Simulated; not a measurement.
# K2GdF6Mo, r2SCAN: a self-consistent calculation at fixed positions

Program: an electronic-structure code (development build), plane waves with its own PAW datasets. The cell is a known structure type with other elements put in, at an estimated volume. It was generated, and needn't be a real material.

## Input

Lengths are in Å, energies in eV and positions fractional. Keys for the starting density, mixing and convergence are left out.

```yaml
crystal:
  lattice:
    - [0.0, 4.314128, 4.314128]
    - [4.314128, 0.0, 4.314128]
    - [4.314128, 4.314128, 0.0]
  atoms:
    - { symbol: K, position: [0.25, 0.25, 0.25] }
    - { symbol: K, position: [0.75, 0.75, 0.75] }
    - { symbol: Gd, position: [0.5, 0.5, 0.5] }
    - { symbol: F, position: [0.76, 0.24, 0.24] }
    - { symbol: F, position: [0.24, 0.76, 0.24] }
    - { symbol: F, position: [0.24, 0.76, 0.76] }
    - { symbol: F, position: [0.76, 0.24, 0.76] }
    - { symbol: F, position: [0.24, 0.24, 0.76] }
    - { symbol: F, position: [0.76, 0.76, 0.24] }
    - { symbol: Mo, position: [0.0, 0.0, 0.0] }
kpoints:
  mp_grid: { grid: [4, 4, 4], shift: [0.0, 0.0, 0.0] }
magnetization:
  spin_polarized: false
scf:
  occupations: { method: fermi_dirac }
  lower_state_search: standard
hamiltonian:
  pseudopotentials: { kind: paw }
  xc: r2scan
basis:
  ecutwfc: 500
```

## Result

- Free energy: -22258.8545 eV per cell, -2225.8855 eV per atom (its zero depends on the PAW datasets)
- Energy extrapolated to zero smearing: -22258.6533 eV per cell
- Valence electrons: 92
- k-points at the start of the run: 36 (the crystal's symmetry wasn't imposed)
- Spin: not polarised

Electrons near each atom are the smooth valence density's integral over a sphere (radii in Å: K 1.40, Gd 1.40, F 0.96, Mo 1.40). The spheres may overlap, only waves up to 11 Å⁻¹ are summed, and the values aren't ionic charges.

| Atom | Electrons |
|---|---|
| K 1 | 7.80 |
| K 2 | 7.80 |
| Gd 3 | 16.14 |
| F 4 | 6.78 |
| F 5 | 6.78 |
| F 6 | 6.78 |
| F 7 | 6.78 |
| F 8 | 6.78 |
| F 9 | 6.78 |
| Mo 10 | 13.01 |

Long-wave Fourier components of the smooth valence density, as its integral over the cell times exp(-iG·r), in electrons:

| h k l | d, Å | Re | Im |
|---|---|---|---|
| 0 0 1 | 4.981 | -0.85 | 0.00 |
| 0 1 0 | 4.981 | -0.84 | 0.00 |
| 1 0 0 | 4.981 | -0.85 | 0.00 |
| 1 1 1 | 4.981 | -0.85 | 0.00 |
| 0 1 1 | 4.314 | 23.6 | 0.00 |
| 1 0 1 | 4.314 | 23.6 | 0.00 |
| 1 1 0 | 4.314 | 23.6 | 0.00 |
| 0 1 -1 | 3.050 | 18.0 | 0.00 |
| 1 0 -1 | 3.050 | 18.0 | 0.00 |
| 1 1 2 | 3.050 | 18.0 | 0.00 |
| 1 2 1 | 3.050 | 18.0 | 0.00 |
| 1 -1 0 | 3.050 | 18.0 | 0.00 |
| 2 1 1 | 3.050 | 18.0 | 0.00 |
| 0 1 2 | 2.602 | -3.38 | 0.00 |

This state isn't known to be the ground state.
